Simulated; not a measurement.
# In2Co3S2, PBE +U: a self-consistent calculation at fixed positions

Program: an electronic-structure code (development build), plane waves with its own PAW datasets. The cell is a slab in vacuum. It was generated, and needn't be a real material.

## Input

Lengths are in Å, energies in eV and positions fractional. Keys for the starting density, mixing and convergence are left out.

```yaml
crystal:
  lattice:
    - [5.106023, 0.0, 0.0]
    - [-2.612162, 4.730393, 0.0]
    - [0.0, 0.0, 20.13798242]
  atoms:
    - { symbol: In, position: [0.195767, 0.759938, 0.54513997] }
    - { symbol: Co, position: [0.067796, 0.42737, 0.42208796] }
    - { symbol: Co, position: [0.55503, 0.959117, 0.42400331] }
    - { symbol: Co, position: [0.050082, 0.940342, 0.4259797] }
    - { symbol: S, position: [0.890114, 0.105322, 0.50001069] }
    - { symbol: S, position: [0.540413, 0.443644, 0.57791204] }
    - { symbol: In, position: [0.561474, 0.448303, 0.42660553] }
kpoints:
  mp_grid: { grid: [4, 4, 1], shift: [0.0, 0.0, 0.0] }
magnetization:
  spin_polarized: false
scf:
  occupations: { method: fermi_dirac }
hamiltonian:
  pseudopotentials: { kind: paw }
  xc: pbe
  hubbard:
    projectors: all-electron-ortho-atomic
    sites: [{ species: Co, l: d, u_eff: 5.08 }]
efield:
  axis: 3
  dipole_correction: true
basis:
  ecutwfc: 420
```

## Result

- Free energy: -28364.6543 eV per cell, -4052.0935 eV per atom (its zero depends on the PAW datasets)
- Energy extrapolated to zero smearing: -28364.5821 eV per cell
- Valence electrons: 89
- k-points at the start of the run: 10
- Spin: not polarised

Electrons near each atom are the smooth valence density's integral over a sphere (radii in Å: In 1.40, Co 1.39, S 1.32). The spheres may overlap, only waves up to 11 Å⁻¹ are summed, and the values aren't ionic charges.

| Atom | Electrons |
|---|---|
| In 1 | 11.16 |
| Co 2 | 16.74 |
| Co 3 | 16.76 |
| Co 4 | 16.85 |
| S 5 | 5.60 |
| S 6 | 4.98 |
| In 7 | 11.56 |

Eigenvalues of the Hubbard occupation matrices (for one spin):

- Co 2 3d: 0.38 0.86 0.88 0.95 0.96
- Co 3 3d: 0.39 0.85 0.88 0.94 0.96
- Co 4 3d: 0.41 0.85 0.87 0.94 0.96

Long-wave Fourier components of the smooth valence density, as its integral over the cell times exp(-iG·r), in electrons:

| h k l | d, Å | Re | Im |
|---|---|---|---|
| 0 0 1 | 20.138 | -79.8 | -22.6 |
| 0 0 2 | 10.069 | 54.9 | 38.9 |
| 0 0 3 | 6.713 | -21.9 | -44.9 |
| 0 0 4 | 5.035 | -10.6 | 39.5 |
| 0 1 0 | 4.730 | 5.26 | 5.19 |
| 0 1 1 | 4.605 | -7.64 | -9.15 |
| 0 1 -1 | 4.605 | -2.79 | -1.05 |
| 1 -1 0 | 4.517 | -7.17 | 1.78 |
| 1 0 0 | 4.470 | 6.80 | -7.31 |
| 1 -1 1 | 4.407 | 11.1 | -0.96 |
| 1 -1 -1 | 4.407 | 2.47 | -2.23 |
| 1 0 1 | 4.364 | -5.44 | 3.69 |
| 1 0 -1 | 4.364 | -7.71 | 10.0 |
| 0 1 2 | 4.282 | 9.42 | 11.8 |

This state isn't known to be the ground state.
